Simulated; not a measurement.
# ErO2, PBE: a self-consistent calculation at fixed positions

Program: an electronic-structure code (development build), plane waves with its own PAW datasets. The cell is a known structure type with other elements put in, then strained and with its atoms displaced. It was generated, and needn't be a real material.

## Input

Lengths are in Å, energies in eV and positions fractional. Keys for the starting density, mixing and convergence are left out.

```yaml
crystal:
  lattice:
    - [-0.005257, 2.849867, 2.698709]
    - [2.874776, -0.010754, 2.704207]
    - [2.892229, 2.872816, -0.028206]
  atoms:
    - { symbol: Er, position: [0.036032, 0.939131, 0.079097] }
    - { symbol: O, position: [0.322011, 0.241534, 0.252169] }
    - { symbol: O, position: [0.733937, 0.714421, 0.776375] }
kpoints:
  mp_grid: { grid: [6, 6, 6], shift: [0.5, 0.0, 0.5] }
magnetization:
  spin_polarized: false
scf:
  occupations: { method: fermi_dirac }
  lower_state_search: "off"
hamiltonian:
  pseudopotentials: { kind: paw }
  xc: pbe
basis:
  ecutwfc: 420
```

## Result

- Free energy: -13222.7377 eV per cell, -4407.5792 eV per atom (its zero depends on the PAW datasets)
- Energy extrapolated to zero smearing: -13222.4874 eV per cell
- Valence electrons: 34
- k-points at the start of the run: 108
- Spin: not polarised

Electrons near each atom are the smooth valence density's integral over a sphere (radii in Å: Er 1.40, O 0.95). The spheres may overlap, only waves up to 11 Å⁻¹ are summed, and the values aren't ionic charges.

| Atom | Electrons |
|---|---|
| Er 1 | 19.89 |
| O 2 | 5.52 |
| O 3 | 5.52 |

Long-wave Fourier components of the smooth valence density, as its integral over the cell times exp(-iG·r), in electrons:

| h k l | d, Å | Re | Im |
|---|---|---|---|
| 0 0 1 | 3.283 | 14.1 | -7.34 |
| 0 1 0 | 3.256 | 13.3 | 5.55 |
| 1 0 0 | 3.247 | 12.2 | -2.95 |
| 1 1 1 | 3.238 | 16.9 | -5.41 |
| 0 1 1 | 2.886 | 5.28 | -2.05 |
| 1 0 1 | 2.866 | 2.29 | -7.08 |
| 1 1 0 | 2.715 | 5.51 | 2.41 |
| 1 1 2 | 2.038 | 12.8 | -9.02 |
| 1 -1 0 | 2.030 | 14.1 | -7.72 |
| 1 0 -1 | 1.986 | 15.2 | 2.21 |
| 0 1 -1 | 1.983 | 12.1 | 9.08 |
| 1 2 1 | 1.970 | 15.4 | 0.48 |
| 2 1 1 | 1.960 | 13.1 | -6.80 |
| 0 1 2 | 1.737 | 6.63 | -4.81 |

This state isn't known to be the ground state.
